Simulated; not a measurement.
# Ag2B2O6, PBE: a self-consistent calculation at fixed positions

Program: an electronic-structure code (development build), plane waves with its own PAW datasets. The cell is a known structure type with other elements put in, then strained and with its atoms displaced. It was generated, and needn't be a real material.

## Input

Lengths are in Å, energies in eV and positions fractional. Keys for the starting density, mixing and convergence are left out.

```yaml
crystal:
  lattice:
    - [2.1264, 3.817876, 0.056305]
    - [-2.228838, 3.877019, -0.011396]
    - [-2.129988, 1.336831, 4.245845]
  atoms:
    - { symbol: Ag, position: [0.364579, 0.276407, 0.07291] }
    - { symbol: Ag, position: [0.63084, 0.707087, 0.928005] }
    - { symbol: B, position: [0.145489, 0.685081, 0.469463] }
    - { symbol: B, position: [0.815037, 0.334381, 0.514709] }
    - { symbol: O, position: [0.562816, 0.226254, 0.711105] }
    - { symbol: O, position: [0.202932, 0.842513, 0.707748] }
    - { symbol: O, position: [0.946293, 0.485927, 0.698944] }
    - { symbol: O, position: [0.451869, 0.757428, 0.286036] }
    - { symbol: O, position: [0.782822, 0.177272, 0.270266] }
    - { symbol: O, position: [0.057993, 0.519034, 0.29231] }
kpoints:
  mp_grid: { grid: [5, 5, 4], shift: [0.5, 0.5, 0.0] }
magnetization:
  spin_polarized: false
scf:
  occupations: { method: fermi_dirac, width: 0.0516 }
  lower_state_search: "off"
hamiltonian:
  pseudopotentials: { kind: paw }
  xc: pbe
basis:
  ecutwfc: 420
```

## Result

- Free energy: -18880.7750 eV per cell, -1888.0775 eV per atom (its zero depends on the PAW datasets)
- Energy extrapolated to zero smearing: -18880.7530 eV per cell
- Valence electrons: 80
- k-points at the start of the run: 51
- Spin: not polarised

Electrons near each atom are the smooth valence density's integral over a sphere (radii in Å: Ag 1.40, B 1.15, O 0.95). The spheres may overlap, only waves up to 11 Å⁻¹ are summed, and the values aren't ionic charges.

| Atom | Electrons |
|---|---|
| Ag 1 | 19.54 |
| Ag 2 | 19.59 |
| B 3 | 4.00 |
| B 4 | 4.15 |
| O 5 | 5.93 |
| O 6 | 5.88 |
| O 7 | 5.91 |
| O 8 | 5.97 |
| O 9 | 5.94 |
| O 10 | 5.93 |

Long-wave Fourier components of the smooth valence density, as its integral over the cell times exp(-iG·r), in electrons:

| h k l | d, Å | Re | Im |
|---|---|---|---|
| 0 0 1 | 4.271 | 16.2 | -0.49 |
| 1 1 0 | 3.671 | -11.6 | -0.84 |
| 0 1 1 | 3.651 | -12.0 | -0.32 |
| 1 0 0 | 3.626 | -14.8 | 0.30 |
| 0 1 0 | 3.320 | -10.8 | -0.33 |
| 1 1 1 | 3.315 | -7.78 | -0.45 |
| 1 0 -1 | 3.188 | -11.7 | -0.27 |
| 1 0 1 | 2.474 | -19.3 | 0.35 |
| 1 1 -1 | 2.446 | -17.4 | -0.96 |
| 0 1 2 | 2.433 | -19.2 | -1.07 |
| 1 2 1 | 2.236 | 8.70 | 2.39 |
| 2 1 0 | 2.183 | 11.0 | 2.09 |
| 1 -1 -1 | 2.176 | 11.2 | -0.07 |
| 0 1 -1 | 2.151 | 4.27 | -0.79 |

This state isn't known to be the ground state.
